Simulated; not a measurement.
# NIrMn, HSE06: a self-consistent calculation at fixed positions

Program: an electronic-structure code (development build), plane waves with its own PAW datasets. The cell is a known structure type with other elements put in, then strained and with its atoms displaced. It was generated, and needn't be a real material.

## Input

Lengths are in Å, energies in eV and positions fractional. Keys for the starting density, mixing and convergence are left out.

```yaml
crystal:
  lattice:
    - [-0.004896, 2.667913, 2.754439]
    - [2.67669, -0.023217, 2.77276]
    - [2.672267, 2.681812, -0.018795]
  atoms:
    - { symbol: "N", position: [0.918418, 0.079397, 0.0044] }
    - { symbol: Ir, position: [0.362687, 0.279382, 0.148626] }
    - { symbol: Mn, position: [0.544338, 0.470724, 0.47822] }
kpoints:
  mp_grid: { grid: [4, 3, 4], shift: [0, 0, 0] }
magnetization:
  spin_polarized: false
scf:
  occupations: { method: fermi_dirac, width: 0.0145 }
hamiltonian:
  pseudopotentials: { kind: paw }
  xc: hse06
basis:
  ecutwfc: 420
```

## Result

The hybrid ran on the mesh above. Its free energy and density were then corrected to a 6×6×6 mesh, by adding the change that a PBE run showed between the two meshes.

- Free energy: -16211.0525 eV per cell, -5403.6842 eV per atom (its zero depends on the PAW datasets)
- Valence electrons: 37
- k-points at the start of the run: 26
- Spin: not polarised

Electrons near each atom are the smooth valence density's integral over a sphere (radii in Å: N 1.02, Ir 1.40, Mn 1.40). The spheres may overlap, only waves up to 11 Å⁻¹ are summed, and the values aren't ionic charges.

| Atom | Electrons |
|---|---|
| N 1 | 4.91 |
| Ir 2 | 16.87 |
| Mn 3 | 15.35 |

Long-wave Fourier components of the smooth valence density, as its integral over the cell times exp(-iG·r), in electrons:

| h k l | d, Å | Re | Im |
|---|---|---|---|
| 0 1 0 | 3.148 | -9.39 | -13.7 |
| 0 0 1 | 3.141 | -1.02 | -9.80 |
| 1 0 0 | 3.120 | -14.0 | -3.27 |
| 1 1 1 | 3.113 | -4.61 | 9.39 |
| 1 1 0 | 2.773 | 7.31 | 6.23 |
| 1 0 1 | 2.686 | 3.45 | 0.69 |
| 0 1 1 | 2.677 | 3.94 | -2.28 |
| 0 1 -1 | 1.943 | 12.6 | -4.38 |
| 1 0 -1 | 1.926 | 9.26 | -7.20 |
| 1 2 1 | 1.926 | 13.4 | -1.48 |
| 2 1 1 | 1.916 | 11.5 | -5.22 |
| 1 -1 0 | 1.899 | 11.8 | -4.36 |
| 1 1 2 | 1.893 | 13.5 | 3.08 |
| 1 2 0 | 1.668 | -1.45 | 0.41 |

This state isn't known to be the ground state.
